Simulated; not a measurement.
# Br4Be2, PBE: a self-consistent calculation at fixed positions

Program: an electronic-structure code (development build), plane waves with its own PAW datasets. The cell is strained, with displaced atoms. It was generated, and needn't be a real material.

## Input

Lengths are in Å, energies in eV and positions fractional. Keys for the starting density, mixing and convergence are left out.

```yaml
crystal:
  lattice:
    - [0.080027, 0.078247, 5.478855]
    - [5.850722, 0.025539, 0.080402]
    - [2.909206, 5.296963, -2.625786]
  atoms:
    - { symbol: Br, position: [0.109989, 0.08349, 0.243494] }
    - { symbol: Br, position: [0.875511, 0.917754, 0.788548] }
    - { symbol: Br, position: [0.359346, 0.346563, 0.748776] }
    - { symbol: Br, position: [0.628805, 0.653695, 0.264602] }
    - { symbol: Be, position: [0.262209, 0.005318, 0.006646] }
    - { symbol: Be, position: [0.745815, 0.008204, 0.000951] }
kpoints:
  mp_grid: { grid: [4, 4, 4], shift: [0.0, 0.5, 0.5] }
magnetization:
  spin_polarized: false
scf:
  occupations: { method: fermi_dirac }
  lower_state_search: "off"
hamiltonian:
  pseudopotentials: { kind: paw }
  xc: pbe
basis:
  ecutwfc: 420
```

## Result

- Free energy: -11324.0902 eV per cell, -1887.3484 eV per atom (its zero depends on the PAW datasets)
- Energy extrapolated to zero smearing: -11324.0902 eV per cell
- Valence electrons: 32
- k-points at the start of the run: 32
- Spin: not polarised

Electrons near each atom are the smooth valence density's integral over a sphere (radii in Å: Br 1.40, Be 1.31). The spheres may overlap, only waves up to 11 Å⁻¹ are summed, and the values aren't ionic charges.

| Atom | Electrons |
|---|---|
| Br 1 | 6.15 |
| Br 2 | 6.20 |
| Br 3 | 6.11 |
| Br 4 | 6.09 |
| Be 5 | 1.97 |
| Be 6 | 2.14 |

Long-wave Fourier components of the smooth valence density, as its integral over the cell times exp(-iG·r), in electrons:

| h k l | d, Å | Re | Im |
|---|---|---|---|
| 0 0 1 | 5.322 | 3.49 | -0.23 |
| 0 1 1 | 5.144 | 7.34 | -0.14 |
| 0 1 0 | 5.108 | 5.38 | -0.12 |
| 1 0 0 | 4.925 | 0.68 | 0.11 |
| 1 0 -1 | 4.815 | 0.44 | 0.56 |
| 1 1 0 | 4.055 | 0.52 | 0.04 |
| 1 -1 -1 | 3.942 | 1.45 | 0.35 |
| 1 1 1 | 3.267 | -12.3 | 0.40 |
| 1 -1 0 | 3.190 | 12.5 | 0.58 |
| 1 1 -1 | 3.185 | 12.4 | 1.40 |
| 1 -1 -2 | 3.146 | -11.2 | -2.08 |
| 0 1 2 | 3.045 | -1.84 | 0.87 |
| 0 1 -1 | 3.022 | -0.28 | 0.10 |
| 1 0 1 | 3.016 | 1.21 | 0.16 |

This state isn't known to be the ground state.
